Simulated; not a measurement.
# ScRu3B2, PBE: a self-consistent calculation at fixed positions

Program: an electronic-structure code (development build), plane waves with its own PAW datasets. The cell is a known structure type with other elements put in, then strained and with its atoms displaced. It was generated, and needn't be a real material.

## Input

Lengths are in Å, energies in eV and positions fractional. Keys for the starting density, mixing and convergence are left out.

```yaml
crystal:
  lattice:
    - [5.22616, 0.051539, 0.040576]
    - [-2.568446, 4.496757, 0.012596]
    - [0.024707, 0.023121, 3.183845]
  atoms:
    - { symbol: Sc, position: [0.993791, 0.955162, 0.971004] }
    - { symbol: Ru, position: [0.519229, 0.990719, 0.463987] }
    - { symbol: Ru, position: [0.494884, 0.522987, 0.548928] }
    - { symbol: Ru, position: [0.996298, 0.5348, 0.467053] }
    - { symbol: B, position: [0.315375, 0.653607, 0.98802] }
    - { symbol: B, position: [0.707581, 0.348367, 0.017123] }
kpoints:
  mp_grid: { grid: [4, 4, 6], shift: [0.5, 0.0, 0.5] }
magnetization:
  spin_polarized: false
scf:
  occupations: { method: fermi_dirac }
  lower_state_search: "off"
hamiltonian:
  pseudopotentials: { kind: paw }
  xc: pbe
basis:
  ecutwfc: 420
```

## Result

- Free energy: -20084.9050 eV per cell, -3347.4842 eV per atom (its zero depends on the PAW datasets)
- Energy extrapolated to zero smearing: -20084.8292 eV per cell
- Valence electrons: 65
- k-points at the start of the run: 48
- Spin: not polarised

Electrons near each atom are the smooth valence density's integral over a sphere (radii in Å: Sc 1.40, Ru 1.40, B 1.15). The spheres may overlap, only waves up to 11 Å⁻¹ are summed, and the values aren't ionic charges.

| Atom | Electrons |
|---|---|
| Sc 1 | 9.62 |
| Ru 2 | 15.59 |
| Ru 3 | 15.67 |
| Ru 4 | 15.85 |
| B 5 | 3.35 |
| B 6 | 3.16 |

Long-wave Fourier components of the smooth valence density, as its integral over the cell times exp(-iG·r), in electrons:

| h k l | d, Å | Re | Im |
|---|---|---|---|
| 1 0 0 | 4.563 | -5.66 | 1.84 |
| 0 1 0 | 4.521 | -6.70 | 7.68 |
| 1 -1 0 | 4.486 | -6.64 | -0.40 |
| 0 0 1 | 3.183 | -20.0 | -0.16 |
| 1 0 1 | 2.636 | 13.2 | -2.12 |
| 1 1 0 | 2.633 | -1.08 | 2.82 |
| 0 1 1 | 2.621 | 11.4 | -3.63 |
| 2 -1 0 | 2.612 | -0.91 | -7.91 |
| 1 -1 1 | 2.604 | 11.6 | 4.98 |
| 1 -2 0 | 2.589 | -1.79 | 0.03 |
| 1 -1 -1 | 2.589 | 12.5 | -9.13 |
| 1 0 -1 | 2.586 | 11.9 | 0.75 |
| 0 1 -1 | 2.586 | 12.0 | -0.16 |
| 2 0 0 | 2.281 | 24.5 | -0.26 |

This state isn't known to be the ground state.
